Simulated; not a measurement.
# CdCo3Te, PBE with spin-orbit coupling: a self-consistent calculation at fixed positions

Program: an electronic-structure code (development build), plane waves with its own PAW datasets. The cell is a known structure type with other elements put in, then strained and with its atoms displaced. It was generated, and needn't be a real material.

## Input

Lengths are in Å, energies in eV and positions fractional. Keys for the starting density, mixing and convergence are left out.

```yaml
crystal:
  lattice:
    - [4.386755, 0.034268, -0.036539]
    - [0.034268, 4.28635, -0.063316]
    - [-0.036539, -0.063316, 4.397866]
  atoms:
    - { symbol: Cd, position: [0.038214, 0.989665, 0.024023] }
    - { symbol: Co, position: [0.01966, 0.504305, 0.526409], spin: 3, spin_axis: [-0.00831, -0.01439, 0.99986] }
    - { symbol: Co, position: [0.463305, 0.974817, 0.486055], spin: 3, spin_axis: [-0.00831, -0.01439, 0.99986] }
    - { symbol: Co, position: [0.445902, 0.499025, 0.013267], spin: 3, spin_axis: [-0.00831, -0.01439, 0.99986] }
    - { symbol: Te, position: [0.511072, 0.489772, 0.511013] }
kpoints:
  mp_grid: { grid: [4, 4, 4], shift: [0.0, 0.5, 0.5] }
magnetization:
  noncollinear: true
  spin_orbit: true
scf:
  occupations: { method: fermi_dirac }
hamiltonian:
  pseudopotentials: { kind: paw_fr }
  xc: pbe
basis:
  ecutwfc: 420
```

## Result

- Free energy: -30613.2467 eV per cell, -6122.6493 eV per atom (its zero depends on the PAW datasets)
- Energy extrapolated to zero smearing: -30613.1495 eV per cell
- Valence electrons: 87
- k-points at the start of the run: 64
- Spin: spinor wavefunctions
- Total spin moment of the cell: about (-1.1, -1.3, 1.8) μB

Electrons near each atom are the smooth valence density's integral over a sphere (radii in Å: Cd 1.40, Co 1.39, Te 1.40). The spheres may overlap, only waves up to 11 Å⁻¹ are summed, and the values aren't ionic charges. The spin moments are the program's own, under a smooth weight round each atom that overlaps its neighbours', so an atom can show some of a neighbour's spin and they needn't add up to the total.

| Atom | Electrons | Spin moment (x, y, z), μB |
|---|---|---|
| Cd 1 | 18.66 | 0.01, 0.01, -0.02 |
| Co 2 | 17.03 | -0.37, -0.42, 0.60 |
| Co 3 | 17.20 | -0.32, -0.40, 0.55 |
| Co 4 | 17.00 | -0.36, -0.43, 0.61 |
| Te 5 | 15.45 | -0.02, -0.03, 0.04 |

Long-wave Fourier components of the smooth valence density, as its integral over the cell times exp(-iG·r), in electrons:

| h k l | d, Å | Re | Im |
|---|---|---|---|
| 0 0 1 | 4.396 | -10.4 | -1.71 |
| 1 0 0 | 4.386 | -9.71 | -13.1 |
| 0 1 0 | 4.285 | -10.5 | 2.91 |
| 1 0 -1 | 3.131 | 11.6 | -5.26 |
| 0 1 -1 | 3.114 | 10.1 | 3.96 |
| 1 1 0 | 3.089 | 10.6 | -1.05 |
| 1 0 1 | 3.080 | 9.65 | -2.12 |
| 1 -1 0 | 3.042 | 8.98 | -0.84 |
| 0 1 1 | 3.025 | 10.4 | -5.78 |
| 1 1 -1 | 2.567 | 36.9 | 7.61 |
| 1 -1 1 | 2.512 | 36.0 | -1.92 |
| 1 -1 -1 | 2.490 | 36.6 | 3.88 |
| 1 1 1 | 2.490 | 34.9 | 1.47 |
| 0 0 2 | 2.198 | 46.8 | -7.28 |

This state isn't known to be the ground state.
